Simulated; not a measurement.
# PbBr6YCs2, HSE06: a self-consistent calculation at fixed positions

Program: an electronic-structure code (development build), plane waves with its own PAW datasets. The cell is a known structure type with other elements put in, at an estimated volume. It was generated, and needn't be a real material.

## Input

Lengths are in Å, energies in eV and positions fractional. Keys for the starting density, mixing and convergence are left out.

```yaml
crystal:
  lattice:
    - [0.0, 5.707543, 5.707543]
    - [5.707543, 0.0, 5.707543]
    - [5.707543, 5.707543, 0.0]
  atoms:
    - { symbol: Pb, position: [0.5, 0.5, 0.5] }
    - { symbol: Br, position: [0.7554, 0.2446, 0.2446] }
    - { symbol: Br, position: [0.2446, 0.7554, 0.2446] }
    - { symbol: Br, position: [0.2446, 0.7554, 0.7554] }
    - { symbol: Br, position: [0.7554, 0.2446, 0.7554] }
    - { symbol: Br, position: [0.2446, 0.2446, 0.7554] }
    - { symbol: Br, position: [0.7554, 0.7554, 0.2446] }
    - { symbol: "Y", position: [0.0, 0.0, 0.0] }
    - { symbol: Cs, position: [0.25, 0.25, 0.25] }
    - { symbol: Cs, position: [0.75, 0.75, 0.75] }
kpoints:
  mp_grid: { grid: [2, 2, 2], shift: [0, 0, 0] }
magnetization:
  spin_polarized: false
scf:
  occupations: { method: methfessel_paxton, width: 0.0175 }
hamiltonian:
  pseudopotentials: { kind: paw }
  xc: hse06
basis:
  ecutwfc: 420
```

## Result

The hybrid ran on the mesh above. Its free energy and density were then corrected to a 3×3×3 mesh, by adding the change that a PBE run showed between the two meshes.

- Free energy: -43838.0665 eV per cell, -4383.8067 eV per atom (its zero depends on the PAW datasets)
- Valence electrons: 85
- k-points at the start of the run: 3
- Spin: not polarised

Electrons near each atom are the smooth valence density's integral over a sphere (radii in Å: Pb 1.40, Br 1.40, Y 1.40, Cs 1.40). The spheres may overlap, only waves up to 11 Å⁻¹ are summed, and the values aren't ionic charges.

| Atom | Electrons |
|---|---|
| Pb 1 | 11.92 |
| Br 2 | 6.15 |
| Br 3 | 6.15 |
| Br 4 | 6.15 |
| Br 5 | 6.15 |
| Br 6 | 6.15 |
| Br 7 | 6.15 |
| Y 8 | 8.82 |
| Cs 9 | 6.67 |
| Cs 10 | 6.67 |

Long-wave Fourier components of the smooth valence density, as its integral over the cell times exp(-iG·r), in electrons:

| h k l | d, Å | Re | Im |
|---|---|---|---|
| 0 0 1 | 6.590 | -1.73 | 0.00 |
| 0 1 0 | 6.590 | -1.73 | 0.00 |
| 1 0 0 | 6.590 | -1.73 | 0.00 |
| 1 1 1 | 6.590 | -1.73 | 0.00 |
| 0 1 1 | 5.707 | 18.3 | 0.00 |
| 1 0 1 | 5.707 | 18.3 | 0.00 |
| 1 1 0 | 5.707 | 18.3 | 0.00 |
| 0 1 -1 | 4.036 | 17.0 | 0.00 |
| 1 0 -1 | 4.036 | 17.0 | 0.00 |
| 1 1 2 | 4.036 | 17.0 | 0.00 |
| 1 -1 0 | 4.036 | 17.0 | 0.00 |
| 1 2 1 | 4.036 | 17.0 | 0.00 |
| 2 1 1 | 4.036 | 17.0 | 0.00 |
| 0 1 2 | 3.442 | -2.74 | 0.00 |

This state isn't known to be the ground state.
